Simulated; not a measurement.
# ThF6Rb2, r2SCAN: a self-consistent calculation at fixed positions

Program: an electronic-structure code (development build), plane waves with its own PAW datasets. The cell is a known structure type with other elements put in, then strained and with its atoms displaced. It was generated, and needn't be a real material.

## Input

Lengths are in Å, energies in eV and positions fractional. Keys for the starting density, mixing and convergence are left out.

```yaml
crystal:
  lattice:
    - [6.392807, -0.075023, -0.060913]
    - [-3.261375, 5.379175, 0.056819]
    - [-0.047815, 0.023895, 4.938788]
  atoms:
    - { symbol: Th, position: [0.98435, 0.992451, 0.008572] }
    - { symbol: F, position: [0.182999, 0.831337, 0.2068] }
    - { symbol: F, position: [0.156652, 0.327888, 0.222023] }
    - { symbol: F, position: [0.660845, 0.839418, 0.205986] }
    - { symbol: F, position: [0.830896, 0.151557, 0.798319] }
    - { symbol: F, position: [0.33444, 0.164716, 0.80643] }
    - { symbol: F, position: [0.839092, 0.667372, 0.797367] }
    - { symbol: Rb, position: [0.337638, 0.667412, 0.68101] }
    - { symbol: Rb, position: [0.673152, 0.338551, 0.294936] }
kpoints:
  mp_grid: { grid: [4, 4, 4], shift: [0.5, 0.5, 0.0] }
magnetization:
  spin_polarized: false
scf:
  occupations: { method: fermi_dirac }
  lower_state_search: "off"
hamiltonian:
  pseudopotentials: { kind: paw }
  xc: r2scan
basis:
  ecutwfc: 500
```

## Result

- Free energy: -24673.5324 eV per cell, -2741.5036 eV per atom (its zero depends on the PAW datasets)
- Energy extrapolated to zero smearing: -24673.5324 eV per cell
- Valence electrons: 72
- k-points at the start of the run: 32
- Spin: not polarised

Electrons near each atom are the smooth valence density's integral over a sphere (radii in Å: Th 1.40, F 0.96, Rb 1.40). The spheres may overlap, only waves up to 11 Å⁻¹ are summed, and the values aren't ionic charges.

| Atom | Electrons |
|---|---|
| Th 1 | 9.33 |
| F 2 | 6.76 |
| F 3 | 6.80 |
| F 4 | 6.83 |
| F 5 | 6.84 |
| F 6 | 6.77 |
| F 7 | 6.82 |
| Rb 8 | 7.45 |
| Rb 9 | 7.45 |

Long-wave Fourier components of the smooth valence density, as its integral over the cell times exp(-iG·r), in electrons:

| h k l | d, Å | Re | Im |
|---|---|---|---|
| 1 -1 0 | 5.542 | 6.93 | 1.27 |
| 1 0 0 | 5.427 | 7.53 | 0.62 |
| 0 1 0 | 5.340 | 8.65 | 0.70 |
| 0 0 1 | 4.938 | 13.9 | -1.18 |
| 1 -1 -1 | 3.727 | 6.51 | -2.19 |
| 1 0 -1 | 3.673 | 10.4 | 1.50 |
| 1 -1 1 | 3.648 | 10.9 | 0.07 |
| 0 1 1 | 3.643 | 10.8 | -0.03 |
| 1 0 1 | 3.632 | 6.30 | 1.33 |
| 0 1 -1 | 3.609 | 8.48 | -0.47 |
| 2 -1 0 | 3.195 | 2.08 | 1.49 |
| 1 -2 0 | 3.142 | 1.92 | 2.42 |
| 1 1 0 | 3.079 | 1.50 | -0.07 |
| 2 -2 0 | 2.771 | -17.4 | 1.13 |

This state isn't known to be the ground state.
